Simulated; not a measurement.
# Cs2Ho2Zn2Te6, PBE: a self-consistent calculation at fixed positions

Program: an electronic-structure code (development build), plane waves with its own PAW datasets. The cell is a known structure type with other elements put in, then strained and with its atoms displaced. It was generated, and needn't be a real material.

## Input

Lengths are in Å, energies in eV and positions fractional. Keys for the starting density, mixing and convergence are left out.

```yaml
crystal:
  lattice:
    - [4.398737, 0.110008, -0.117916]
    - [1.989812, -8.088118, 0.008619]
    - [0.312108, 0.093898, -11.213208]
  atoms:
    - { symbol: Cs, position: [0.799363, 0.480303, 0.720635] }
    - { symbol: Cs, position: [0.271811, 0.486484, 0.2197] }
    - { symbol: Ho, position: [0.985377, 0.98308, 0.020608] }
    - { symbol: Ho, position: [0.040271, 0.97472, 0.510867] }
    - { symbol: Zn, position: [0.559324, 0.100079, 0.740321] }
    - { symbol: Zn, position: [0.496811, 0.889494, 0.227191] }
    - { symbol: Te, position: [0.40933, 0.1927, 0.960259] }
    - { symbol: Te, position: [0.583263, 0.735649, 0.458343] }
    - { symbol: Te, position: [0.674666, 0.73833, 0.030082] }
    - { symbol: Te, position: [0.32579, 0.237557, 0.560005] }
    - { symbol: Te, position: [0.101979, 0.900005, 0.731707] }
    - { symbol: Te, position: [0.953834, 0.088053, 0.261632] }
kpoints:
  mp_grid: { grid: [4, 3, 2], shift: [0.5, 0.5, 0.0] }
magnetization:
  spin_polarized: false
scf:
  occupations: { method: fermi_dirac }
  lower_state_search: "off"
hamiltonian:
  pseudopotentials: { kind: paw }
  xc: pbe
basis:
  ecutwfc: 420
```

## Result

- Free energy: -82502.5201 eV per cell, -6875.2100 eV per atom (its zero depends on the PAW datasets)
- Energy extrapolated to zero smearing: -82501.8214 eV per cell
- Valence electrons: 180
- k-points at the start of the run: 12
- Spin: not polarised

Electrons near each atom are the smooth valence density's integral over a sphere (radii in Å: Cs 1.40, Ho 1.40, Zn 1.40, Te 1.40). The spheres may overlap, only waves up to 11 Å⁻¹ are summed, and the values aren't ionic charges.

| Atom | Electrons |
|---|---|
| Cs 1 | 6.72 |
| Cs 2 | 6.70 |
| Ho 3 | 19.13 |
| Ho 4 | 19.18 |
| Zn 5 | 11.37 |
| Zn 6 | 11.23 |
| Te 7 | 14.28 |
| Te 8 | 14.19 |
| Te 9 | 14.29 |
| Te 10 | 14.28 |
| Te 11 | 14.31 |
| Te 12 | 14.25 |

Long-wave Fourier components of the smooth valence density, as the integral over the cell of the density times exp(-iG·r), in electrons:

| h k l | d, Å | Re | Im |
|---|---|---|---|
| 0 0 1 | 11.200 | -1.18 | 1.41 |
| 0 1 0 | 8.135 | 69.7 | 5.98 |
| 0 1 -1 | 6.628 | -10.4 | -0.39 |
| 0 1 1 | 6.537 | 15.3 | 1.47 |
| 0 0 2 | 5.600 | 22.6 | -18.1 |
| 0 1 -2 | 4.644 | 10.2 | 12.9 |
| 0 1 2 | 4.581 | 9.17 | 2.06 |
| 1 0 0 | 4.292 | 3.71 | -3.66 |
| 1 1 0 | 4.186 | 6.58 | -4.92 |
| 1 0 1 | 4.086 | 4.13 | 11.3 |
| 0 2 0 | 4.067 | 10.2 | -2.03 |
| 1 1 1 | 3.984 | -21.9 | 9.22 |
| 1 0 -1 | 3.934 | -9.67 | 13.1 |
| 1 1 -1 | 3.861 | 7.80 | 14.4 |

This state isn't known to be the ground state. Spin polarisation was switched off, and a magnetic state may lie much lower.
